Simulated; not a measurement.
# Tm2Si2Al, PBE: a self-consistent calculation at fixed positions

Program: an electronic-structure code (development build), plane waves with its own PAW datasets. The cell matches entry 1526752 of the Crystallography Open Database, at 0.988 times its volume per atom.

## Input

Lengths are in Å, energies in eV and positions fractional. Keys for the starting density, mixing and convergence are left out.

```yaml
crystal:
  lattice:
    - [-4.20950858, 2.85663009, 1.98375706]
    - [4.20950858, -2.85663009, 1.98375706]
    - [4.20950858, 2.85663009, -1.98375706]
  atoms:
    - { symbol: Tm, position: [0.5, 0.21287, 0.71287] }
    - { symbol: Tm, position: [0.5, 0.78713, 0.28713] }
    - { symbol: Si, position: [0.7899, 0.5, 0.2899] }
    - { symbol: Si, position: [0.2101, 0.5, 0.7101] }
    - { symbol: Al, position: [0.0, 0.0, 0.0] }
kpoints:
  mp_grid: { grid: [6, 5, 4], shift: [0.0, 0.0, 0.5] }
magnetization:
  spin_polarized: true
scf:
  occupations: { method: fermi_dirac }
hamiltonian:
  pseudopotentials: { kind: paw }
  xc: pbe
basis:
  ecutwfc: 420
```

## Result

- Free energy: -27635.1119 eV per cell, -5527.0224 eV per atom (its zero depends on the PAW datasets)
- Energy extrapolated to zero smearing: -27634.8824 eV per cell
- Valence electrons: 57
- k-points at the start of the run: 60
- Spin: collinear
- Total spin moment of the cell: about 2.9 μB

Electrons near each atom are the smooth valence density's integral over a sphere (radii in Å: Tm 1.40, Si 1.40, Al 1.40). The spheres may overlap, only waves up to 11 Å⁻¹ are summed, and the values aren't ionic charges. The spin moments are the program's own, from other spheres that don't overlap.

| Atom | Electrons | Spin moment, μB |
|---|---|---|
| Tm 1 | 20.94 | 1.46 |
| Tm 2 | 20.94 | 1.46 |
| Si 3 | 3.53 | 0.00 |
| Si 4 | 3.53 | 0.00 |
| Al 5 | 2.22 | -0.01 |

Long-wave Fourier components of the smooth valence density, as its integral over the cell times exp(-iG·r), in electrons:

| h k l | d, Å | Re | Im |
|---|---|---|---|
| 0 0 1 | 4.728 | -8.53 | 0.00 |
| 1 -1 0 | 4.728 | -8.54 | 0.00 |
| 1 -1 -1 | 4.210 | -27.4 | 0.00 |
| 0 1 0 | 3.589 | 5.55 | 0.00 |
| 1 0 -1 | 3.589 | 5.55 | 0.00 |
| 0 1 -1 | 3.259 | -31.5 | 0.00 |
| 1 0 0 | 3.259 | -31.5 | 0.00 |
| 1 -1 1 | 2.857 | 29.2 | 0.00 |
| 1 -2 0 | 2.577 | 25.9 | 0.00 |
| 0 1 1 | 2.577 | 25.9 | 0.00 |
| 1 0 -2 | 2.577 | 25.9 | 0.00 |
| 2 -1 -1 | 2.577 | 25.9 | 0.00 |
| 1 -1 -2 | 2.519 | 17.9 | 0.00 |
| 2 -2 -1 | 2.519 | 17.9 | 0.00 |

This state isn't known to be the ground state. An open f shell has many self-consistent states, and a run often ends in a higher one.
